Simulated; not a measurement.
# Ca2O4H4, r2SCAN: a self-consistent calculation at fixed positions

Program: an electronic-structure code (development build), plane waves with its own PAW datasets. The cell is strained, with displaced atoms. It was generated, and needn't be a real material.

## Input

Lengths are in Å, energies in eV and positions fractional. Keys for the starting density, mixing and convergence are left out.

```yaml
crystal:
  lattice:
    - [0.044745, 6.40579, -0.046595]
    - [-3.657217, -0.025839, 0.004253]
    - [-0.005811, -0.036754, 4.974614]
  atoms:
    - { symbol: Ca, position: [0.99695, 0.998679, 0.004482] }
    - { symbol: Ca, position: [0.500164, 0.502589, 0.998093] }
    - { symbol: O, position: [0.332239, 0.005103, 0.747067] }
    - { symbol: O, position: [0.836386, 0.499844, 0.748658] }
    - { symbol: O, position: [0.167342, 0.497565, 0.257382] }
    - { symbol: O, position: [0.668706, 0.00427, 0.255236] }
    - { symbol: H, position: [0.335738, 0.998162, 0.55146] }
    - { symbol: H, position: [0.829779, 0.497402, 0.549863] }
    - { symbol: H, position: [0.167015, 0.499617, 0.449163] }
    - { symbol: H, position: [0.66569, 0.994749, 0.446866] }
kpoints:
  mp_grid: { grid: [3, 5, 4], shift: [0.5, 0.0, 0.0] }
magnetization:
  spin_polarized: false
scf:
  occupations: { method: fermi_dirac, width: 0.084 }
  lower_state_search: "off"
hamiltonian:
  pseudopotentials: { kind: paw }
  xc: r2scan
basis:
  ecutwfc: 500
```

## Result

- Free energy: -5990.8039 eV per cell, -599.0804 eV per atom (its zero depends on the PAW datasets)
- Energy extrapolated to zero smearing: -5990.8039 eV per cell
- Valence electrons: 48
- k-points at the start of the run: 31
- Spin: not polarised

Electrons near each atom are the smooth valence density's integral over a sphere (radii in Å: Ca 1.40, O 0.95, H 0.66). The spheres may overlap, only waves up to 11 Å⁻¹ are summed, and the values aren't ionic charges.

| Atom | Electrons |
|---|---|
| Ca 1 | 8.41 |
| Ca 2 | 8.40 |
| O 3 | 5.84 |
| O 4 | 5.83 |
| O 5 | 5.86 |
| O 6 | 5.86 |
| H 7 | 1.04 |
| H 8 | 1.00 |
| H 9 | 1.09 |
| H 10 | 1.09 |

Long-wave Fourier components of the smooth valence density, as the integral over the cell of the density times exp(-iG·r), in electrons:

| h k l | d, Å | Re | Im |
|---|---|---|---|
| 1 0 0 | 6.405 | 0.15 | 0.12 |
| 0 0 1 | 4.974 | 11.9 | -0.13 |
| 1 0 -1 | 3.957 | -0.10 | 0.44 |
| 1 0 1 | 3.901 | 0.10 | 0.05 |
| 0 1 0 | 3.657 | 0.00 | -0.21 |
| 2 0 0 | 3.202 | 1.18 | 0.34 |
| 1 -1 0 | 3.195 | 1.32 | 0.15 |
| 1 1 0 | 3.157 | 1.13 | 0.22 |
| 0 1 1 | 2.949 | -0.02 | -0.08 |
| 0 1 -1 | 2.943 | 0.05 | 0.37 |
| 2 0 -1 | 2.711 | 26.7 | 0.24 |
| 1 -1 -1 | 2.700 | -3.95 | -0.03 |
| 1 -1 1 | 2.677 | 26.5 | -0.10 |
| 2 0 1 | 2.675 | -3.84 | 0.52 |

This state isn't known to be the ground state.
